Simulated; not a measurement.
# Rh4Ho2, PBE +U: a self-consistent calculation at fixed positions

Program: an electronic-structure code (development build), plane waves with its own PAW datasets. The cell is a slab in vacuum. It was generated, and needn't be a real material.

## Input

Lengths are in Å, energies in eV and positions fractional. Keys for the starting density, mixing and convergence are left out.

```yaml
crystal:
  lattice:
    - [5.333968, 0.0, 0.0]
    - [-2.531151, 4.442625, 0.0]
    - [0.0, 0.0, 14.305038]
  atoms:
    - { symbol: Rh, position: [0.789975, 0.653886, 0.047593], spin: 1.0 }
    - { symbol: Rh, position: [0.321698, 0.244082, 0.052496], spin: 1.0 }
    - { symbol: Rh, position: [0.365126, 0.684752, 0.052059], spin: 1.0 }
    - { symbol: Rh, position: [0.289215, 0.857115, 0.22087], spin: 1.0 }
    - { symbol: Ho, position: [0.9046, 0.199769, 0.172717], spin: 4.0 }
    - { symbol: Ho, position: [0.501478, 0.548678, 0.281681], spin: 4.0 }
kpoints:
  mp_grid: { grid: [4, 4, 1], shift: [0.0, 0.5, 0.0] }
magnetization:
  spin_polarized: true
scf:
  occupations: { method: fermi_dirac }
  lower_state_search: full
hamiltonian:
  pseudopotentials: { kind: paw }
  xc: pbe
  hubbard:
    projectors: all-electron-ortho-atomic
    sites: [{ species: Ho, l: f, u: 5.45, j: 0.57 }]
basis:
  ecutwfc: 420
```

## Result

- Free energy: -48245.8584 eV per cell, -8040.9764 eV per atom (its zero depends on the PAW datasets)
- Energy extrapolated to zero smearing: -48245.7256 eV per cell
- Valence electrons: 110
- k-points at the start of the run: 8
- Spin: collinear
- Total spin moment of the cell: about 1.2 μB

Electrons near each atom are the smooth valence density's integral over a sphere (radii in Å: Rh 1.40, Ho 1.40). The spheres may overlap, only waves up to 11 Å⁻¹ are summed, and the values aren't ionic charges. The spin moments are the program's own, from other spheres that don't overlap.

| Atom | Electrons | Spin moment, μB |
|---|---|---|
| Rh 1 | 16.24 | 0.37 |
| Rh 2 | 16.54 | 0.33 |
| Rh 3 | 16.52 | 0.33 |
| Rh 4 | 16.19 | 0.02 |
| Ho 5 | 18.79 | -4.02 |
| Ho 6 | 18.80 | 3.96 |

Long-wave Fourier components of the smooth valence density, as its integral over the cell times exp(-iG·r), in electrons:

| h k l | d, Å | Re | Im |
|---|---|---|---|
| 0 0 1 | 14.305 | 56.0 | -70.0 |
| 0 0 2 | 7.152 | -5.41 | -41.7 |
| 0 0 3 | 4.768 | 9.29 | -6.14 |
| 1 0 0 | 4.635 | -17.9 | -13.3 |
| 1 -1 0 | 4.511 | 13.8 | 10.8 |
| 0 1 0 | 4.443 | -14.5 | 10.0 |
| 1 0 1 | 4.409 | -9.97 | 4.57 |
| 1 0 -1 | 4.409 | 6.12 | -17.7 |
| 1 -1 1 | 4.302 | 18.9 | -2.32 |
| 1 -1 -1 | 4.302 | -5.00 | 5.04 |
| 0 1 1 | 4.243 | -0.65 | 9.34 |
| 0 1 -1 | 4.243 | -9.35 | -3.05 |
| 1 0 2 | 3.889 | -1.36 | -8.38 |
| 1 0 -2 | 3.889 | 4.75 | 8.83 |

This state isn't known to be the ground state. An open f shell has many self-consistent states, and a run often ends in a higher one.
